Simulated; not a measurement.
# Be3F6, a composed functional: a self-consistent calculation at fixed positions

Program: an electronic-structure code (development build), plane waves with its own PAW datasets. The cell matches entry 1531931 of the Crystallography Open Database, at 1.041 times its volume per atom.

## Input

Lengths are in Å, energies in eV and positions fractional. Keys for the starting density, mixing and convergence are left out.

```yaml
crystal:
  lattice:
    - [2.482927, 4.300551, 0.0]
    - [-2.482927, 4.300551, 0.0]
    - [0.0, 0.0, 5.452304]
  atoms:
    - { symbol: Be, position: [0.5, 0.5, 0.0] }
    - { symbol: Be, position: [0.5, 0.0, 0.33333] }
    - { symbol: Be, position: [0.0, 0.5, 0.66667] }
    - { symbol: F, position: [0.211, 0.211, 0.5] }
    - { symbol: F, position: [0.789, 0.422, 0.83333] }
    - { symbol: F, position: [0.578, 0.211, 0.16667] }
    - { symbol: F, position: [0.789, 0.789, 0.5] }
    - { symbol: F, position: [0.211, 0.578, 0.83333] }
    - { symbol: F, position: [0.422, 0.789, 0.16667] }
kpoints:
  mp_grid: { grid: [3, 3, 2], shift: [0, 0, 0] }
magnetization:
  spin_polarized: false
scf:
  occupations: { method: fermi_dirac }
hamiltonian:
  pseudopotentials: { kind: paw }
  xc: { exchange: pbe, correlation: pbe, exx: { coeff: 0.345 } }
basis:
  ecutwfc: 420
```

## Result

The hybrid ran on the mesh above. Its free energy and density were then corrected to a 4×4×4 mesh, by adding the change that a PBE run showed between the two meshes.

- Free energy: -5141.7573 eV per cell, -571.3064 eV per atom (its zero depends on the PAW datasets)
- Valence electrons: 48
- k-points at the start of the run: 6
- Spin: not polarised

Electrons near each atom are the smooth valence density's integral over a sphere (radii in Å: Be 1.31, F 0.96). The spheres may overlap, only waves up to 11 Å⁻¹ are summed, and the values aren't ionic charges.

| Atom | Electrons |
|---|---|
| Be 1 | 5.21 |
| Be 2 | 5.22 |
| Be 3 | 5.22 |
| F 4 | 6.85 |
| F 5 | 6.85 |
| F 6 | 6.85 |
| F 7 | 6.85 |
| F 8 | 6.85 |
| F 9 | 6.85 |

Long-wave Fourier components of the smooth valence density, as its integral over the cell times exp(-iG·r), in electrons:

| h k l | d, Å | Re | Im |
|---|---|---|---|
| 1 1 0 | 4.301 | -5.80 | 0.00 |
| 0 1 0 | 4.301 | -5.80 | 0.00 |
| 1 0 0 | 4.301 | -5.80 | 0.00 |
| 0 1 1 | 3.377 | -7.11 | -12.3 |
| 0 1 -1 | 3.377 | -7.11 | 12.3 |
| 1 0 1 | 3.377 | -7.11 | 12.3 |
| 1 0 -1 | 3.377 | -7.11 | -12.3 |
| 1 1 1 | 3.377 | 14.2 | 0.00 |
| 1 1 -1 | 3.377 | 14.2 | 0.00 |
| 1 2 0 | 2.483 | -3.48 | 0.00 |
| 1 -1 0 | 2.483 | -3.48 | 0.00 |
| 2 1 0 | 2.483 | -3.48 | 0.00 |
| 0 1 2 | 2.303 | 5.07 | -8.78 |
| 0 1 -2 | 2.303 | 5.07 | 8.78 |

This state isn't known to be the ground state.
